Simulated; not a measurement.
# PbSi4, PBE: a self-consistent calculation at fixed positions

Program: an electronic-structure code (development build), plane waves with its own PAW datasets. The cell is a known structure type with other elements put in, then strained and with its atoms displaced. It was generated, and needn't be a real material.

## Input

Lengths are in Å, energies in eV and positions fractional. Keys for the starting density, mixing and convergence are left out.

```yaml
crystal:
  lattice:
    - [2.041046, 3.640478, -0.025613]
    - [-2.23813, 3.754265, 0.066613]
    - [-0.159554, 0.040952, 7.229661]
  atoms:
    - { symbol: Pb, position: [0.00344, 0.983759, 0.997268] }
    - { symbol: Si, position: [0.329714, 0.335894, 0.634948] }
    - { symbol: Si, position: [0.675723, 0.670366, 0.367681] }
    - { symbol: Si, position: [0.339496, 0.327567, 0.264292] }
    - { symbol: Si, position: [0.674531, 0.657077, 0.729123] }
kpoints:
  mp_grid: { grid: [5, 5, 3], shift: [0.0, 0.0, 0.5] }
magnetization:
  spin_polarized: false
scf:
  occupations: { method: fermi_dirac, width: 0.0444 }
  lower_state_search: "off"
hamiltonian:
  pseudopotentials: { kind: paw }
  xc: pbe
basis:
  ecutwfc: 420
```

## Result

- Free energy: -14447.5645 eV per cell, -2889.5129 eV per atom (its zero depends on the PAW datasets)
- Energy extrapolated to zero smearing: -14447.5579 eV per cell
- Valence electrons: 30
- k-points at the start of the run: 38
- Spin: not polarised

Electrons near each atom are the smooth valence density's integral over a sphere (radii in Å: Pb 1.40, Si 1.40). The spheres may overlap, only waves up to 11 Å⁻¹ are summed, and the values aren't ionic charges.

| Atom | Electrons |
|---|---|
| Pb 1 | 11.90 |
| Si 2 | 3.11 |
| Si 3 | 3.11 |
| Si 4 | 3.19 |
| Si 5 | 3.23 |

Long-wave Fourier components of the smooth valence density, as its integral over the cell times exp(-iG·r), in electrons:

| h k l | d, Å | Re | Im |
|---|---|---|---|
| 0 0 1 | 7.224 | 7.31 | 0.23 |
| 0 1 0 | 3.785 | 5.48 | 0.87 |
| 1 1 0 | 3.693 | 5.44 | 0.77 |
| 1 0 0 | 3.616 | 5.68 | -0.09 |
| 0 0 2 | 3.612 | 5.27 | 0.17 |
| 0 1 1 | 3.414 | 8.79 | 0.76 |
| 1 1 1 | 3.301 | 9.90 | 0.89 |
| 0 1 -1 | 3.295 | 9.74 | 0.76 |
| 1 1 -1 | 3.276 | 8.49 | 0.48 |
| 1 0 -1 | 3.276 | 9.65 | -0.47 |
| 1 0 1 | 3.193 | 8.26 | -0.05 |
| 0 1 2 | 2.671 | 6.35 | 1.02 |
| 1 0 -2 | 2.597 | 7.75 | -0.39 |
| 1 1 2 | 2.595 | 7.69 | 0.68 |

This state isn't known to be the ground state.
